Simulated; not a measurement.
# Si2S2Hf2, a composed functional: a self-consistent calculation at fixed positions

Program: an electronic-structure code (development build), plane waves with its own PAW datasets. The cell is strained, with displaced atoms. It was generated, and needn't be a real material.

## Input

Lengths are in Å, energies in eV and positions fractional. Keys for the starting density, mixing and convergence are left out.

```yaml
crystal:
  lattice:
    - [3.446699, -0.014119, 0.022923]
    - [-0.014119, 3.437173, -0.011711]
    - [0.052098, -0.026616, 7.789818]
  atoms:
    - { symbol: Si, position: [0.027071, 0.951413, 0.989884] }
    - { symbol: Si, position: [0.494582, 0.492249, 0.010842] }
    - { symbol: S, position: [0.912429, 0.455019, 0.602103] }
    - { symbol: S, position: [0.519859, 0.994728, 0.357953] }
    - { symbol: Hf, position: [0.048975, 0.477514, 0.273713] }
    - { symbol: Hf, position: [0.536244, 0.008733, 0.738099] }
kpoints:
  mp_grid: { grid: [3, 3, 1], shift: [0, 0, 0] }
magnetization:
  spin_polarized: false
scf:
  occupations: { method: fermi_dirac, width: 0.1156 }
hamiltonian:
  pseudopotentials: { kind: paw }
  xc: { preset: r2scan0, exx: 0.305 }
basis:
  ecutwfc: 500
```

## Result

The hybrid ran on the mesh above. Its free energy and density were then corrected to a 5×5×3 mesh, by adding the change that an r2SCAN run showed between the two meshes.

- Free energy: -34550.1837 eV per cell, -5758.3640 eV per atom (its zero depends on the PAW datasets)
- Valence electrons: 72
- k-points at the start of the run: 5
- Spin: not polarised

Electrons near each atom are the smooth valence density's integral over a sphere (radii in Å: Si 1.40, S 1.32, Hf 1.40). The spheres may overlap, only waves up to 11 Å⁻¹ are summed, and the values aren't ionic charges.

| Atom | Electrons |
|---|---|
| Si 1 | 3.95 |
| Si 2 | 3.96 |
| S 3 | 5.74 |
| S 4 | 5.73 |
| Hf 5 | 24.28 |
| Hf 6 | 24.26 |

Long-wave Fourier components of the smooth valence density, as the integral over the cell of the density times exp(-iG·r), in electrons:

| h k l | d, Å | Re | Im |
|---|---|---|---|
| 0 0 1 | 7.789 | -6.26 | -0.77 |
| 0 0 2 | 3.895 | -35.0 | 2.96 |
| 1 0 0 | 3.446 | -0.87 | 0.33 |
| 0 1 0 | 3.437 | 0.21 | -4.12 |
| 1 0 1 | 3.167 | -11.6 | -31.8 |
| 0 1 -1 | 3.152 | 2.62 | -30.3 |
| 0 1 1 | 3.137 | 0.66 | 33.0 |
| 1 0 -1 | 3.136 | 8.66 | 29.1 |
| 1 0 2 | 2.598 | 4.44 | 4.24 |
| 0 0 3 | 2.596 | 13.7 | -0.12 |
| 0 1 -2 | 2.586 | -1.50 | 5.77 |
| 0 1 2 | 2.568 | -1.72 | 0.12 |
| 1 0 -2 | 2.564 | -1.06 | -2.07 |
| 1 -1 0 | 2.444 | -30.4 | 8.59 |

This state isn't known to be the ground state.
